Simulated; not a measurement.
# Te2Ni6O12, PBE +U: a self-consistent calculation at fixed positions

Program: an electronic-structure code (development build), plane waves with its own PAW datasets. The cell matches entry 2211031 of the Crystallography Open Database, at 1.000 times its volume per atom.

## Input

Lengths are in Å, energies in eV and positions fractional. Keys for the starting density, mixing and convergence are left out.

```yaml
crystal:
  lattice:
    - [0.0, 2.94954696, 9.17814611]
    - [5.10878133, 0.0, 0.0]
    - [0.0, -2.94955696, 4.58907306]
  atoms:
    - { symbol: Te, position: [0.20852, 0.49995, 0.70847] }
    - { symbol: Te, position: [0.70852, 0.99995, 0.70847] }
    - { symbol: Ni, position: [0.0066, 0.49995, 0.50655] }
    - { symbol: Ni, position: [0.5066, 0.99995, 0.50655] }
    - { symbol: Ni, position: [0.2144, 0.0, 0.2144] }
    - { symbol: Ni, position: [0.7144, 0.5, 0.2144] }
    - { symbol: Ni, position: [0.01267, 5.0e-05, 0.01272] }
    - { symbol: Ni, position: [0.51267, 0.50005, 0.01272] }
    - { symbol: O, position: [0.11945, 0.79485, 0.6146] }
    - { symbol: O, position: [0.61945, 0.29485, 0.6146] }
    - { symbol: O, position: [0.26445, 0.35015, 0.3246] }
    - { symbol: O, position: [0.76445, 0.85015, 0.3246] }
    - { symbol: O, position: [0.4696, 0.855, 0.9143] }
    - { symbol: O, position: [0.9696, 0.355, 0.9143] }
    - { symbol: O, position: [0.26265, 0.17565, 0.8106] }
    - { symbol: O, position: [0.76265, 0.67565, 0.8106] }
    - { symbol: O, position: [0.12445, 0.68615, 0.087] }
    - { symbol: O, position: [0.62445, 0.18615, 0.087] }
    - { symbol: O, position: [0.4488, 0.6382, 0.4383] }
    - { symbol: O, position: [0.9488, 0.1382, 0.4383] }
kpoints:
  mp_grid: { grid: [3, 4, 4], shift: [0.5, 0.5, 0.5] }
magnetization:
  spin_polarized: true
scf:
  occupations: { method: fermi_dirac }
hamiltonian:
  pseudopotentials: { kind: paw }
  xc: pbe
  hubbard:
    projectors: all-electron-ortho-atomic
    sites: [{ species: Ni, l: d, u_eff: 4.11 }]
basis:
  ecutwfc: 420
```

## Result

- Free energy: -55788.3725 eV per cell, -2789.4186 eV per atom (its zero depends on the PAW datasets)
- Energy extrapolated to zero smearing: -55788.3725 eV per cell
- Valence electrons: 212
- k-points at the start of the run: 24
- Spin: collinear

Electrons near each atom are the smooth valence density's integral over a sphere (radii in Å: Te 1.40, Ni 1.38, O 0.95). The spheres may overlap, only waves up to 11 Å⁻¹ are summed, and the values aren't ionic charges. The spin moments are the program's own, from other spheres that don't overlap.

| Atom | Electrons | Spin moment, μB |
|---|---|---|
| Te 1 | 15.27 | 0.01 |
| Te 2 | 15.27 | 0.01 |
| Ni 3 | 17.59 | 1.64 |
| Ni 4 | 17.59 | 1.64 |
| Ni 5 | 17.47 | 1.66 |
| Ni 6 | 17.47 | 1.66 |
| Ni 7 | 17.77 | -1.62 |
| Ni 8 | 17.77 | -1.62 |
| O 9 | 5.77 | 0.05 |
| O 10 | 5.77 | 0.05 |
| O 11 | 5.77 | 0.05 |
| O 12 | 5.77 | 0.05 |
| O 13 | 5.77 | 0.05 |
| O 14 | 5.77 | 0.05 |
| O 15 | 5.77 | 0.02 |
| O 16 | 5.77 | 0.02 |
| O 17 | 5.77 | 0.02 |
| O 18 | 5.77 | 0.02 |
| O 19 | 5.77 | 0.02 |
| O 20 | 5.77 | 0.02 |

Long-wave Fourier components of the smooth valence density, as its integral over the cell times exp(-iG·r), in electrons:

| h k l | d, Å | Re | Im |
|---|---|---|---|
| 2 0 1 | 4.589 | 0.00 | 1.95 |
| 1 1 0 | 4.212 | 0.29 | -5.40 |
| 1 -1 0 | 4.212 | 0.30 | -5.36 |
| 0 0 1 | 4.212 | 0.29 | -5.40 |
| 1 1 1 | 3.722 | 11.6 | -37.1 |
| 1 -1 1 | 3.722 | 11.6 | -37.1 |
| 2 0 0 | 3.722 | 11.6 | -37.1 |
| 2 0 2 | 2.717 | 69.2 | 18.9 |
| 3 1 1 | 2.717 | 69.2 | 18.9 |
| 3 -1 1 | 2.717 | 69.2 | 18.9 |
| 0 2 0 | 2.554 | 67.5 | -0.52 |
| 1 1 -1 | 2.554 | 67.5 | 0.53 |
| 1 -1 -1 | 2.554 | 67.5 | -0.54 |
| 3 1 2 | 2.338 | 7.60 | -10.6 |

This state isn't known to be the ground state.
